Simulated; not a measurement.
# Pr4Cu4Ga12, PBE: a self-consistent calculation at fixed positions

Program: an electronic-structure code (development build), plane waves with its own PAW datasets. The cell is a slab in vacuum. It was generated, and needn't be a real material.

## Input

Lengths are in Å, energies in eV and positions fractional. Keys for the starting density, mixing and convergence are left out.

```yaml
crystal:
  lattice:
    - [8.837663, 0.0, 0.0]
    - [0.926056, 4.079776, 0.0]
    - [0.0, 0.0, 20.781573]
  atoms:
    - { symbol: Pr, position: [0.512685, 0.26306, 0.066688] }
    - { symbol: Pr, position: [0.10899, 0.438375, 0.191672] }
    - { symbol: Pr, position: [0.732425, 0.596518, 0.327149] }
    - { symbol: Pr, position: [0.336083, 0.839524, 0.453498] }
    - { symbol: Cu, position: [0.828714, 0.595948, 0.049078] }
    - { symbol: Cu, position: [0.413695, 0.829158, 0.170668] }
    - { symbol: Cu, position: [0.033436, 0.923048, 0.309533] }
    - { symbol: Cu, position: [0.661103, 0.096506, 0.434032] }
    - { symbol: Ga, position: [0.095342, 0.480678, 0.032504] }
    - { symbol: Ga, position: [0.710982, 0.622089, 0.157436] }
    - { symbol: Ga, position: [0.323308, 0.843348, 0.283893] }
    - { symbol: Ga, position: [0.930031, 0.002781, 0.415272] }
    - { symbol: Ga, position: [0.912049, 0.056816, 0.094658] }
    - { symbol: Ga, position: [0.50904, 0.238941, 0.229431] }
    - { symbol: Ga, position: [0.112351, 0.453165, 0.354888] }
    - { symbol: Ga, position: [0.751252, 0.582946, 0.480558] }
    - { symbol: Ga, position: [0.233782, 0.881624, 0.090233] }
    - { symbol: Ga, position: [0.816334, 0.085245, 0.219701] }
    - { symbol: Ga, position: [0.471494, 0.239184, 0.349559] }
    - { symbol: Ga, position: [0.068748, 0.406436, 0.479184] }
kpoints:
  mp_grid: { grid: [2, 5, 1], shift: [0.0, 0.5, 0.0] }
magnetization:
  spin_polarized: false
scf:
  occupations: { method: fermi_dirac }
  lower_state_search: "off"
hamiltonian:
  pseudopotentials: { kind: paw }
  xc: pbe
basis:
  ecutwfc: 420
```

## Result

- Free energy: -99636.3468 eV per cell, -4981.8173 eV per atom (its zero depends on the PAW datasets)
- Energy extrapolated to zero smearing: -99635.2568 eV per cell
- Valence electrons: 284
- k-points at the start of the run: 6
- Spin: not polarised

Electrons near each atom are the smooth valence density's integral over a sphere (radii in Å: Pr 1.40, Cu 1.40, Ga 1.40). The spheres may overlap, only waves up to 11 Å⁻¹ are summed, and the values aren't ionic charges.

| Atom | Electrons |
|---|---|
| Pr 1 | 10.36 |
| Pr 2 | 10.35 |
| Pr 3 | 10.44 |
| Pr 4 | 10.36 |
| Cu 5 | 18.62 |
| Cu 6 | 18.76 |
| Cu 7 | 18.84 |
| Cu 8 | 18.72 |
| Ga 9 | 11.94 |
| Ga 10 | 12.12 |
| Ga 11 | 12.02 |
| Ga 12 | 12.16 |
| Ga 13 | 12.07 |
| Ga 14 | 12.13 |
| Ga 15 | 12.21 |
| Ga 16 | 11.95 |
| Ga 17 | 12.17 |
| Ga 18 | 12.15 |
| Ga 19 | 12.17 |
| Ga 20 | 11.97 |

Long-wave Fourier components of the smooth valence density, as its integral over the cell times exp(-iG·r), in electrons:

| h k l | d, Å | Re | Im |
|---|---|---|---|
| 0 0 1 | 20.782 | -8.58 | -175 |
| 0 0 2 | 10.391 | 10.8 | -1.33 |
| 1 0 0 | 8.618 | 17.5 | 16.0 |
| 1 0 1 | 7.961 | 3.38 | -6.39 |
| 1 0 -1 | 7.961 | -0.73 | -5.33 |
| 0 0 3 | 6.927 | -8.64 | -65.7 |
| 1 0 2 | 6.634 | 22.8 | 28.6 |
| 1 0 -2 | 6.634 | 22.3 | 11.7 |
| 1 0 3 | 5.399 | 45.0 | -27.9 |
| 1 0 -3 | 5.399 | 6.02 | 3.61 |
| 0 0 4 | 5.195 | 3.16 | -3.94 |
| 1 0 4 | 4.449 | -10.2 | -28.4 |
| 1 0 -4 | 4.449 | 24.0 | 36.5 |
| 2 0 0 | 4.309 | 4.71 | 3.89 |

This state isn't known to be the ground state.
